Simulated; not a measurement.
# As2Mn2Rb2, PBEsol: a self-consistent calculation at fixed positions

Program: an electronic-structure code (development build), plane waves with its own PAW datasets. The cell matches entry 1521904 of the Crystallography Open Database, at 1.040 times its volume per atom.

## Input

Lengths are in Å, energies in eV and positions fractional. Keys for the starting density, mixing and convergence are left out.

```yaml
crystal:
  lattice:
    - [4.458034, 0.0, 0.0]
    - [0.0, 4.458034, 0.0]
    - [0.0, 0.0, 8.17036]
  atoms:
    - { symbol: As, position: [0.0, 0.5, 0.1884] }
    - { symbol: As, position: [0.5, 0.0, 0.8116] }
    - { symbol: Mn, position: [0.0, 0.0, 0.0] }
    - { symbol: Mn, position: [0.5, 0.5, 0.0] }
    - { symbol: Rb, position: [0.0, 0.5, 0.6434] }
    - { symbol: Rb, position: [0.5, 0.0, 0.3566] }
kpoints:
  mp_grid: { grid: [4, 4, 3], shift: [0.5, 0.5, 0.0] }
magnetization:
  spin_polarized: false
scf:
  occupations: { method: fermi_dirac }
  lower_state_search: "off"
hamiltonian:
  pseudopotentials: { kind: paw }
  xc: pbesol
basis:
  ecutwfc: 420
```

## Result

- Free energy: -23795.4968 eV per cell, -3965.9161 eV per atom (its zero depends on the PAW datasets)
- Energy extrapolated to zero smearing: -23795.3164 eV per cell
- Valence electrons: 78
- k-points at the start of the run: 6
- Spin: not polarised

Electrons near each atom are the smooth valence density's integral over a sphere (radii in Å: As 1.40, Mn 1.40, Rb 1.40). The spheres may overlap, only waves up to 11 Å⁻¹ are summed, and the values aren't ionic charges.

| Atom | Electrons |
|---|---|
| As 1 | 13.97 |
| As 2 | 13.97 |
| Mn 3 | 14.07 |
| Mn 4 | 14.07 |
| Rb 5 | 7.47 |
| Rb 6 | 7.47 |

Long-wave Fourier components of the smooth valence density, as the integral over the cell of the density times exp(-iG·r), in electrons:

| h k l | d, Å | Re | Im |
|---|---|---|---|
| 0 0 1 | 8.170 | 29.4 | 0.00 |
| 0 0 2 | 4.085 | 4.28 | 0.00 |
| 0 1 1 | 3.913 | 0.00 | 13.1 |
| 0 1 -1 | 3.913 | 0.00 | -13.1 |
| 1 0 1 | 3.913 | 0.00 | -13.1 |
| 1 0 -1 | 3.913 | 0.00 | 13.1 |
| 1 1 0 | 3.152 | -8.35 | 0.00 |
| 1 -1 0 | 3.152 | -8.35 | 0.00 |
| 0 1 2 | 3.012 | 0.00 | 22.1 |
| 0 1 -2 | 3.012 | 0.00 | -22.1 |
| 1 0 2 | 3.012 | 0.00 | -22.1 |
| 1 0 -2 | 3.012 | 0.00 | 22.1 |
| 1 1 1 | 2.941 | 18.2 | 0.00 |
| 1 1 -1 | 2.941 | 18.2 | 0.00 |

This state isn't known to be the ground state. Spin polarisation was switched off, and a magnetic state may lie much lower.
